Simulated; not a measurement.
# PtSn2, PBE: a self-consistent calculation at fixed positions

Program: an electronic-structure code (development build), plane waves with its own PAW datasets. The cell matches entry 1539835 of the Crystallography Open Database, at 1.006 times its volume per atom.

## Input

Lengths are in Å, energies in eV and positions fractional. Keys for the starting density, mixing and convergence are left out.

```yaml
crystal:
  lattice:
    - [0.0, 3.225921, 3.225921]
    - [3.225921, 0.0, 3.225921]
    - [3.225921, 3.225921, 0.0]
  atoms:
    - { symbol: Pt, position: [0.0, 0.0, 0.0] }
    - { symbol: Sn, position: [0.25, 0.25, 0.25] }
    - { symbol: Sn, position: [0.75, 0.75, 0.75] }
kpoints:
  mp_grid: { grid: [5, 5, 5], shift: [0.0, 0.0, 0.0] }
magnetization:
  spin_polarized: false
scf:
  occupations: { method: fermi_dirac }
  lower_state_search: "off"
hamiltonian:
  pseudopotentials: { kind: paw }
  xc: pbe
basis:
  ecutwfc: 420
```

## Result

- Free energy: -24572.7116 eV per cell, -8190.9039 eV per atom (its zero depends on the PAW datasets)
- Energy extrapolated to zero smearing: -24572.6899 eV per cell
- Valence electrons: 46
- k-points at the start of the run: 10
- Spin: not polarised

Electrons near each atom are the smooth valence density's integral over a sphere (radii in Å: Pt 1.40, Sn 1.40). The spheres may overlap, only waves up to 11 Å⁻¹ are summed, and the values aren't ionic charges.

| Atom | Electrons |
|---|---|
| Pt 1 | 17.11 |
| Sn 2 | 12.29 |
| Sn 3 | 12.29 |

Long-wave Fourier components of the smooth valence density, as its integral over the cell times exp(-iG·r), in electrons:

| h k l | d, Å | Re | Im |
|---|---|---|---|
| 0 0 1 | 3.725 | 12.9 | 0.00 |
| 0 1 0 | 3.725 | 12.9 | 0.00 |
| 1 0 0 | 3.725 | 12.9 | 0.00 |
| 1 1 1 | 3.725 | 12.9 | 0.00 |
| 0 1 1 | 3.226 | -5.70 | 0.00 |
| 1 0 1 | 3.226 | -5.70 | 0.00 |
| 1 1 0 | 3.226 | -5.70 | 0.00 |
| 1 -1 0 | 2.281 | 20.1 | 0.00 |
| 0 1 -1 | 2.281 | 20.1 | 0.00 |
| 1 0 -1 | 2.281 | 20.1 | 0.00 |
| 1 2 1 | 2.281 | 20.1 | 0.00 |
| 2 1 1 | 2.281 | 20.1 | 0.00 |
| 1 1 2 | 2.281 | 20.1 | 0.00 |
| 0 2 1 | 1.945 | 5.95 | 0.00 |

This state isn't known to be the ground state.
